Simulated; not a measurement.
# Pb2Ag2Br2O, r2SCAN: a self-consistent calculation at fixed positions

Program: an electronic-structure code (development build), plane waves with its own PAW datasets. The cell is a crystal's, with a point defect. It was generated, and needn't be a real material.

## Input

Lengths are in Å, energies in eV and positions fractional. Keys for the starting density, mixing and convergence are left out.

```yaml
crystal:
  lattice:
    - [4.12497, 0.006555, 0.040221]
    - [0.006555, 4.142216, -0.04566]
    - [0.111842, -0.126967, 11.296723]
  atoms:
    - { symbol: Pb, position: [0.266117, 0.262505, 0.864706] }
    - { symbol: Pb, position: [0.721464, 0.686175, 0.112318] }
    - { symbol: Ag, position: [0.241318, 0.242839, 0.351075] }
    - { symbol: Ag, position: [0.751023, 0.750403, 0.654671] }
    - { symbol: Br, position: [0.247392, 0.19823, 0.599792] }
    - { symbol: Br, position: [0.694455, 0.715936, 0.419904] }
    - { symbol: O, position: [0.217552, 0.718724, 0.993003] }
kpoints:
  mp_grid: { grid: [5, 4, 2], shift: [0.0, 0.0, 0.5] }
magnetization:
  spin_polarized: false
scf:
  occupations: { method: fermi_dirac, width: 0.0731 }
  lower_state_search: "off"
hamiltonian:
  pseudopotentials: { kind: paw }
  xc: r2scan
basis:
  ecutwfc: 500
```

## Result

- Free energy: -45203.0039 eV per cell, -6457.5720 eV per atom (its zero depends on the PAW datasets)
- Energy extrapolated to zero smearing: -45202.9755 eV per cell
- Valence electrons: 86
- k-points at the start of the run: 20
- Spin: not polarised

Electrons near each atom are the smooth valence density's integral over a sphere (radii in Å: Pb 1.40, Ag 1.40, Br 1.40, O 0.95). The spheres may overlap, only waves up to 11 Å⁻¹ are summed, and the values aren't ionic charges.

| Atom | Electrons |
|---|---|
| Pb 1 | 11.83 |
| Pb 2 | 11.80 |
| Ag 3 | 17.82 |
| Ag 4 | 17.87 |
| Br 5 | 6.11 |
| Br 6 | 6.10 |
| O 7 | 5.53 |

Long-wave Fourier components of the smooth valence density, as its integral over the cell times exp(-iG·r), in electrons:

| h k l | d, Å | Re | Im |
|---|---|---|---|
| 0 0 1 | 11.293 | -7.67 | 2.68 |
| 0 0 2 | 5.646 | -0.43 | 0.39 |
| 0 1 0 | 4.141 | -4.30 | 4.44 |
| 1 0 0 | 4.124 | -2.15 | -5.36 |
| 0 1 -1 | 3.917 | 2.48 | 2.96 |
| 1 0 1 | 3.899 | -6.71 | -3.19 |
| 0 1 1 | 3.861 | -12.3 | 7.88 |
| 1 0 -1 | 3.850 | 6.39 | -4.39 |
| 0 0 3 | 3.764 | 21.5 | -3.74 |
| 0 1 -2 | 3.376 | -36.7 | 5.60 |
| 1 0 2 | 3.362 | 36.3 | -2.40 |
| 0 1 2 | 3.304 | 33.0 | 8.17 |
| 1 0 -2 | 3.300 | -35.9 | -3.03 |
| 1 1 0 | 2.928 | -38.8 | -4.44 |

This state isn't known to be the ground state.
